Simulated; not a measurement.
# Al3OsTb2Ge2Ni, r2SCAN: a self-consistent calculation at fixed positions

Program: an electronic-structure code (development build), plane waves with its own PAW datasets. The cell is a crystal's, with a point defect. It was generated, and needn't be a real material.

## Input

Lengths are in Å, energies in eV and positions fractional. Keys for the starting density, mixing and convergence are left out.

```yaml
crystal:
  lattice:
    - [0.002301, 4.154864, 0.01338]
    - [4.153833, 0.002301, 0.009864]
    - [2.054994, 2.047283, -9.721872]
  atoms:
    - { symbol: Al, position: [0.046806, 0.559029, 0.866005] }
    - { symbol: Al, position: [0.549852, 0.087809, 0.875623] }
    - { symbol: Al, position: [0.927953, 0.434164, 0.130964] }
    - { symbol: Os, position: [0.428595, 0.949056, 0.114571] }
    - { symbol: Tb, position: [0.162879, 0.195416, 0.621981] }
    - { symbol: Tb, position: [0.806103, 0.802699, 0.373814] }
    - { symbol: Ge, position: [0.341619, 0.351713, 0.33655] }
    - { symbol: Ge, position: [0.701671, 0.657186, 0.672853] }
    - { symbol: Ni, position: [0.00261, 0.015816, 0.011976] }
kpoints:
  mp_grid: { grid: [5, 5, 2], shift: [0.5, 0.5, 0.0] }
magnetization:
  spin_polarized: false
scf:
  occupations: { method: gaussian, width: 0.0676 }
hamiltonian:
  pseudopotentials: { kind: paw }
  xc: r2scan
basis:
  ecutwfc: 500
```

## Result

- Free energy: -47374.7215 eV per cell, -5263.8579 eV per atom (its zero depends on the PAW datasets)
- Energy extrapolated to zero smearing: -47374.7083 eV per cell
- Valence electrons: 109
- k-points at the start of the run: 26
- Spin: not polarised

Electrons near each atom are the smooth valence density's integral over a sphere (radii in Å: Al 1.40, Os 1.40, Tb 1.40, Ge 1.40, Ni 1.38). The spheres may overlap, only waves up to 11 Å⁻¹ are summed, and the values aren't ionic charges.

| Atom | Electrons |
|---|---|
| Al 1 | 2.18 |
| Al 2 | 2.42 |
| Al 3 | 2.22 |
| Os 4 | 14.98 |
| Tb 5 | 16.89 |
| Tb 6 | 16.83 |
| Ge 7 | 13.07 |
| Ge 8 | 13.15 |
| Ni 9 | 18.52 |

Long-wave Fourier components of the smooth valence density, as its integral over the cell times exp(-iG·r), in electrons:

| h k l | d, Å | Re | Im |
|---|---|---|---|
| 0 0 1 | 9.733 | -4.56 | -9.40 |
| 0 0 2 | 4.867 | 5.41 | -12.8 |
| 1 0 0 | 4.069 | 8.63 | -2.28 |
| 0 1 0 | 4.066 | 21.5 | 1.83 |
| 0 1 1 | 4.058 | 27.2 | -6.21 |
| 1 0 1 | 4.058 | 1.28 | 4.53 |
| 1 0 -1 | 3.509 | 7.34 | -12.4 |
| 0 1 -1 | 3.506 | 17.4 | 8.01 |
| 0 1 2 | 3.491 | 15.4 | -14.9 |
| 1 0 2 | 3.489 | 6.48 | -1.34 |
| 0 0 3 | 3.244 | 44.2 | -12.1 |
| 1 1 1 | 2.939 | 44.4 | -4.17 |
| 1 -1 0 | 2.936 | 44.5 | -0.17 |
| 1 0 -2 | 2.850 | 25.1 | -3.91 |

This state isn't known to be the ground state.
